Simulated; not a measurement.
# B6K2H6, r2SCAN: a self-consistent calculation at fixed positions

Program: an electronic-structure code (development build), plane waves with its own PAW datasets. The cell is a known structure type with other elements put in, at an estimated volume, with no exact symmetry. It was generated, and needn't be a real material.

## Input

Lengths are in Å, energies in eV and positions fractional. Keys for the starting density, mixing and convergence are left out.

```yaml
crystal:
  lattice:
    - [0.09402592, 4.35599627, 4.37396068]
    - [4.40171104, 0.06777393, 4.40021267]
    - [4.44062559, 4.42116281, 0.02885937]
  atoms:
    - { symbol: B, position: [0.856418, 0.123508, 0.155245] }
    - { symbol: B, position: [0.168543, 0.84421, 0.129238] }
    - { symbol: B, position: [0.122274, 0.880881, 0.838201] }
    - { symbol: B, position: [0.86963, 0.117137, 0.863547] }
    - { symbol: B, position: [0.162711, 0.121558, 0.869717] }
    - { symbol: B, position: [0.870573, 0.843455, 0.148211] }
    - { symbol: K, position: [0.250672, 0.241374, 0.253864] }
    - { symbol: K, position: [0.741933, 0.748509, 0.744377] }
    - { symbol: H, position: [0.74267, 0.27115, 0.251956] }
    - { symbol: H, position: [0.261375, 0.73411, 0.254673] }
    - { symbol: H, position: [0.277688, 0.746912, 0.747584] }
    - { symbol: H, position: [0.745116, 0.24092, 0.756042] }
    - { symbol: H, position: [0.260795, 0.264904, 0.730858] }
    - { symbol: H, position: [0.727756, 0.733678, 0.266609] }
kpoints:
  mp_grid: { grid: [4, 4, 4], shift: [0.0, 0.5, 0.5] }
magnetization:
  spin_polarized: false
scf:
  occupations: { method: fermi_dirac }
  lower_state_search: "off"
hamiltonian:
  pseudopotentials: { kind: paw }
  xc: r2scan
basis:
  ecutwfc: 500
```

## Result

- Free energy: -4121.1264 eV per cell, -294.3662 eV per atom (its zero depends on the PAW datasets)
- Energy extrapolated to zero smearing: -4121.1264 eV per cell
- Valence electrons: 42
- k-points at the start of the run: 32
- Spin: not polarised

Electrons near each atom are the smooth valence density's integral over a sphere (radii in Å: B 1.15, K 1.40, H 0.66). The spheres may overlap, only waves up to 11 Å⁻¹ are summed, and the values aren't ionic charges.

| Atom | Electrons |
|---|---|
| B 1 | 3.58 |
| B 2 | 3.78 |
| B 3 | 3.97 |
| B 4 | 3.98 |
| B 5 | 3.67 |
| B 6 | 3.67 |
| K 7 | 7.82 |
| K 8 | 7.83 |
| H 9 | 0.88 |
| H 10 | 1.01 |
| H 11 | 0.95 |
| H 12 | 0.95 |
| H 13 | 0.89 |
| H 14 | 0.86 |

Long-wave Fourier components of the smooth valence density, as its integral over the cell times exp(-iG·r), in electrons:

| h k l | d, Å | Re | Im |
|---|---|---|---|
| 1 1 1 | 5.116 | 8.91 | 0.15 |
| 0 0 1 | 5.071 | 8.09 | -0.03 |
| 0 1 0 | 5.011 | 9.37 | 0.66 |
| 1 0 0 | 4.971 | 7.80 | -0.42 |
| 1 1 0 | 4.372 | -3.67 | -0.68 |
| 0 1 1 | 4.372 | -3.59 | 0.55 |
| 1 0 1 | 4.353 | -3.75 | -0.54 |
| 1 1 2 | 3.133 | 10.3 | 0.48 |
| 1 2 1 | 3.111 | 10.9 | 1.70 |
| 2 1 1 | 3.085 | 10.1 | 1.18 |
| 0 1 -1 | 3.084 | 10.8 | -0.27 |
| 1 0 -1 | 3.072 | 10.4 | -0.23 |
| 1 -1 0 | 3.039 | 10.8 | -0.38 |
| 1 2 2 | 2.667 | 0.32 | -0.02 |

This state isn't known to be the ground state.
